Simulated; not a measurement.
# H8N4Na4, r2SCAN: a self-consistent calculation at fixed positions

Program: an electronic-structure code (development build), plane waves with its own PAW datasets. The cell is strained, with displaced atoms. It was generated, and needn't be a real material.

## Input

Lengths are in Å, energies in eV and positions fractional. Keys for the starting density, mixing and convergence are left out.

```yaml
crystal:
  lattice:
    - [-4.434873, -0.001029, 4.087467]
    - [4.42233, 0.043652, 4.073543]
    - [0.019832, 5.288711, 4.108149]
  atoms:
    - { symbol: H, position: [0.331091, 0.407465, 0.889597] }
    - { symbol: H, position: [0.293949, 0.211312, 0.121598] }
    - { symbol: H, position: [0.588447, 0.670589, 0.112155] }
    - { symbol: H, position: [0.784427, 0.695267, 0.885801] }
    - { symbol: H, position: [0.422016, 0.839099, 0.61503] }
    - { symbol: H, position: [0.455842, 0.029514, 0.38571] }
    - { symbol: H, position: [0.163352, 0.583087, 0.383718] }
    - { symbol: H, position: [0.969989, 0.546616, 0.613238] }
    - { symbol: "N", position: [0.239661, 0.233843, 0.003553] }
    - { symbol: "N", position: [0.764079, 0.764922, 0.000626] }
    - { symbol: "N", position: [0.510244, 0.00987, 0.499565] }
    - { symbol: "N", position: [0.986292, 0.487407, 0.498028] }
    - { symbol: Na, position: [0.850877, 0.848562, 0.292167] }
    - { symbol: Na, position: [0.139911, 0.144127, 0.7142] }
    - { symbol: Na, position: [0.893747, 0.399202, 0.20284] }
    - { symbol: Na, position: [0.605924, 0.107899, 0.786904] }
kpoints:
  mp_grid: { grid: [4, 4, 4], shift: [0.0, 0.5, 0.0] }
magnetization:
  spin_polarized: false
scf:
  occupations: { method: fermi_dirac }
  lower_state_search: "off"
hamiltonian:
  pseudopotentials: { kind: paw }
  xc: r2scan
basis:
  ecutwfc: 500
```

## Result

- Free energy: -7626.2695 eV per cell, -476.6418 eV per atom (its zero depends on the PAW datasets)
- Energy extrapolated to zero smearing: -7626.2695 eV per cell
- Valence electrons: 64
- k-points at the start of the run: 32
- Spin: not polarised

Electrons near each atom are the smooth valence density's integral over a sphere (radii in Å: H 0.66, N 1.02, Na 1.40). The spheres may overlap, only waves up to 11 Å⁻¹ are summed, and the values aren't ionic charges.

| Atom | Electrons |
|---|---|
| H 1 | 1.17 |
| H 2 | 1.14 |
| H 3 | 1.13 |
| H 4 | 1.03 |
| H 5 | 1.20 |
| H 6 | 1.19 |
| H 7 | 1.11 |
| H 8 | 1.11 |
| N 9 | 5.44 |
| N 10 | 5.37 |
| N 11 | 5.48 |
| N 12 | 5.40 |
| Na 13 | 8.36 |
| Na 14 | 8.35 |
| Na 15 | 8.35 |
| Na 16 | 8.35 |

Long-wave Fourier components of the smooth valence density, as the integral over the cell of the density times exp(-iG·r), in electrons:

| h k l | d, Å | Re | Im |
|---|---|---|---|
| 0 0 1 | 5.267 | 0.27 | -0.03 |
| 0 1 1 | 5.241 | 9.40 | 9.00 |
| 1 0 1 | 5.223 | 9.38 | -8.86 |
| 1 0 0 | 5.219 | 9.15 | 9.47 |
| 0 1 0 | 5.176 | 8.93 | -8.80 |
| 1 -1 0 | 4.428 | -0.04 | -0.43 |
| 1 1 1 | 4.080 | 0.04 | 0.67 |
| 1 -1 -1 | 3.406 | 12.7 | -0.15 |
| 1 -1 1 | 3.373 | 11.8 | -0.37 |
| 1 1 2 | 3.242 | -24.7 | -0.18 |
| 1 1 0 | 3.209 | -24.8 | -0.25 |
| 0 1 2 | 3.049 | -12.1 | 12.1 |
| 1 0 2 | 3.033 | -11.1 | -11.7 |
| 1 0 -1 | 3.031 | -11.2 | 11.2 |

This state isn't known to be the ground state.
